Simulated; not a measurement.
# Ca2Pd6Ru8, PBE: a self-consistent calculation at fixed positions

Program: an electronic-structure code (development build), plane waves with its own PAW datasets. The cell is a known structure type with other elements put in, at an estimated volume. It was generated, and needn't be a real material.

## Input

Lengths are in Å, energies in eV and positions fractional. Keys for the starting density, mixing and convergence are left out.

```yaml
crystal:
  lattice:
    - [6.16351, 0.0, 0.0]
    - [0.0, 6.16351, 0.0]
    - [0.0, 0.0, 6.16351]
  atoms:
    - { symbol: Ca, position: [0.0, 0.0, 0.0] }
    - { symbol: Ca, position: [0.5, 0.5, 0.5] }
    - { symbol: Pd, position: [0.25, 0.0, 0.5] }
    - { symbol: Pd, position: [0.5, 0.75, 0.0] }
    - { symbol: Pd, position: [0.75, 0.0, 0.5] }
    - { symbol: Pd, position: [0.5, 0.25, 0.0] }
    - { symbol: Pd, position: [0.0, 0.5, 0.75] }
    - { symbol: Pd, position: [0.0, 0.5, 0.25] }
    - { symbol: Ru, position: [0.25, 0.25, 0.25] }
    - { symbol: Ru, position: [0.25, 0.75, 0.75] }
    - { symbol: Ru, position: [0.75, 0.75, 0.25] }
    - { symbol: Ru, position: [0.75, 0.25, 0.75] }
    - { symbol: Ru, position: [0.75, 0.75, 0.75] }
    - { symbol: Ru, position: [0.75, 0.25, 0.25] }
    - { symbol: Ru, position: [0.25, 0.25, 0.75] }
    - { symbol: Ru, position: [0.25, 0.75, 0.25] }
kpoints:
  mp_grid: { grid: [3, 3, 3], shift: [0.5, 0.5, 0.5] }
magnetization:
  spin_polarized: false
scf:
  occupations: { method: fermi_dirac }
  lower_state_search: "off"
hamiltonian:
  pseudopotentials: { kind: paw }
  xc: pbe
basis:
  ecutwfc: 420
```

## Result

- Free energy: -92462.0684 eV per cell, -5778.8793 eV per atom (its zero depends on the PAW datasets)
- Energy extrapolated to zero smearing: -92461.7241 eV per cell
- Valence electrons: 256
- k-points at the start of the run: 4
- Spin: not polarised

Electrons near each atom are the smooth valence density's integral over a sphere (radii in Å: Ca 1.40, Pd 1.40, Ru 1.40). The spheres may overlap, only waves up to 11 Å⁻¹ are summed, and the values aren't ionic charges.

| Atom | Electrons |
|---|---|
| Ca 1 | 9.20 |
| Ca 2 | 9.20 |
| Pd 3 | 18.61 |
| Pd 4 | 18.61 |
| Pd 5 | 18.61 |
| Pd 6 | 18.61 |
| Pd 7 | 18.61 |
| Pd 8 | 18.61 |
| Ru 9 | 16.05 |
| Ru 10 | 16.05 |
| Ru 11 | 16.05 |
| Ru 12 | 16.05 |
| Ru 13 | 16.05 |
| Ru 14 | 16.05 |
| Ru 15 | 16.05 |
| Ru 16 | 16.05 |

Long-wave Fourier components of the smooth valence density, as its integral over the cell times exp(-iG·r), in electrons:

| h k l | d, Å | Re | Im |
|---|---|---|---|
| 0 1 1 | 4.358 | -14.0 | 0.00 |
| 0 1 -1 | 4.358 | -14.0 | 0.00 |
| 1 0 1 | 4.358 | -14.0 | 0.00 |
| 1 0 -1 | 4.358 | -14.0 | 0.00 |
| 1 1 0 | 4.358 | -14.0 | 0.00 |
| 1 -1 0 | 4.358 | -14.0 | 0.00 |
| 0 0 2 | 3.082 | -43.9 | 0.00 |
| 0 2 0 | 3.082 | -43.9 | 0.00 |
| 2 0 0 | 3.082 | -43.9 | 0.00 |
| 0 1 2 | 2.756 | 43.1 | 0.00 |
| 0 1 -2 | 2.756 | 43.1 | 0.00 |
| 0 2 1 | 2.756 | -43.1 | 0.00 |
| 0 2 -1 | 2.756 | -43.1 | 0.00 |
| 1 0 2 | 2.756 | -43.1 | 0.00 |

This state isn't known to be the ground state.
